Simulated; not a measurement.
# Rb2Fe6, PBE with spin-orbit coupling: a self-consistent calculation at fixed positions

Program: an electronic-structure code (development build), plane waves with its own PAW datasets. The cell is a known structure type with other elements put in, at an estimated volume. It was generated, and needn't be a real material.

## Input

Lengths are in Å, energies in eV and positions fractional. Keys for the starting density, mixing and convergence are left out.

```yaml
crystal:
  lattice:
    - [4.196245, 0.0, 4.196245]
    - [0.0, 4.196245, 0.0]
    - [4.196245, 0.0, -4.196245]
  atoms:
    - { symbol: Rb, position: [0.0, 0.0, 0.0] }
    - { symbol: Rb, position: [0.5, 0.0, 0.5] }
    - { symbol: Fe, position: [0.25, 0.5, 0.75], spin: 4, spin_axis: [0.70711, 0.0, -0.70711] }
    - { symbol: Fe, position: [0.75, 0.5, 0.25], spin: 4, spin_axis: [0.70711, 0.0, -0.70711] }
    - { symbol: Fe, position: [0.0, 0.0, 0.5], spin: 4, spin_axis: [0.70711, 0.0, -0.70711] }
    - { symbol: Fe, position: [0.5, 0.0, 0.0], spin: 4, spin_axis: [0.70711, 0.0, -0.70711] }
    - { symbol: Fe, position: [0.25, 0.5, 0.25], spin: 4, spin_axis: [0.70711, 0.0, -0.70711] }
    - { symbol: Fe, position: [0.75, 0.5, 0.75], spin: 4, spin_axis: [0.70711, 0.0, -0.70711] }
kpoints:
  mp_grid: { grid: [3, 4, 3], shift: [0.5, 0.5, 0.5] }
magnetization:
  noncollinear: true
  spin_orbit: true
scf:
  occupations: { method: fermi_dirac, width: 0.1234 }
hamiltonian:
  pseudopotentials: { kind: paw_fr }
  xc: pbe
basis:
  ecutwfc: 420
```

## Result

- Free energy: -33407.3975 eV per cell, -4175.9247 eV per atom (its zero depends on the PAW datasets)
- Energy extrapolated to zero smearing: -33407.2097 eV per cell
- Valence electrons: 114
- k-points at the start of the run: 8
- Spin: spinor wavefunctions
- Total spin moment of the cell: about (12.0, 0.0, -12.0) μB

Electrons near each atom are the smooth valence density's integral over a sphere (radii in Å: Rb 1.40, Fe 1.40). The spheres may overlap, only waves up to 11 Å⁻¹ are summed, and the values aren't ionic charges. The spin moments are the program's own, under a smooth weight round each atom that overlaps its neighbours', so an atom can show some of a neighbour's spin and they needn't add up to the total.

| Atom | Electrons | Spin moment (x, y, z), μB |
|---|---|---|
| Rb 1 | 7.71 | 0.01, 0.00, -0.01 |
| Rb 2 | 7.71 | 0.01, 0.00, -0.01 |
| Fe 3 | 15.14 | 1.90, 0.00, -1.90 |
| Fe 4 | 15.14 | 1.90, 0.00, -1.90 |
| Fe 5 | 15.14 | 1.90, 0.00, -1.90 |
| Fe 6 | 15.14 | 1.90, 0.00, -1.90 |
| Fe 7 | 15.14 | 1.90, 0.00, -1.90 |
| Fe 8 | 15.14 | 1.90, 0.00, -1.90 |

Long-wave Fourier components of the smooth valence density, as its integral over the cell times exp(-iG·r), in electrons:

| h k l | d, Å | Re | Im |
|---|---|---|---|
| 0 1 0 | 4.196 | -15.0 | 0.00 |
| 1 0 1 | 4.196 | -15.0 | 0.00 |
| 1 0 -1 | 4.196 | -15.0 | 0.00 |
| 0 0 2 | 2.967 | -14.4 | 0.00 |
| 1 1 1 | 2.967 | -14.4 | 0.00 |
| 1 1 -1 | 2.967 | -14.4 | 0.00 |
| 1 -1 1 | 2.967 | -14.4 | 0.00 |
| 1 -1 -1 | 2.967 | -14.4 | 0.00 |
| 2 0 0 | 2.967 | -14.4 | 0.00 |
| 0 1 2 | 2.423 | 65.1 | 0.00 |
| 0 1 -2 | 2.423 | 65.1 | 0.00 |
| 2 1 0 | 2.423 | 65.1 | 0.00 |
| 2 -1 0 | 2.423 | 65.1 | 0.00 |
| 0 2 0 | 2.098 | 56.9 | 0.00 |

This state isn't known to be the ground state.
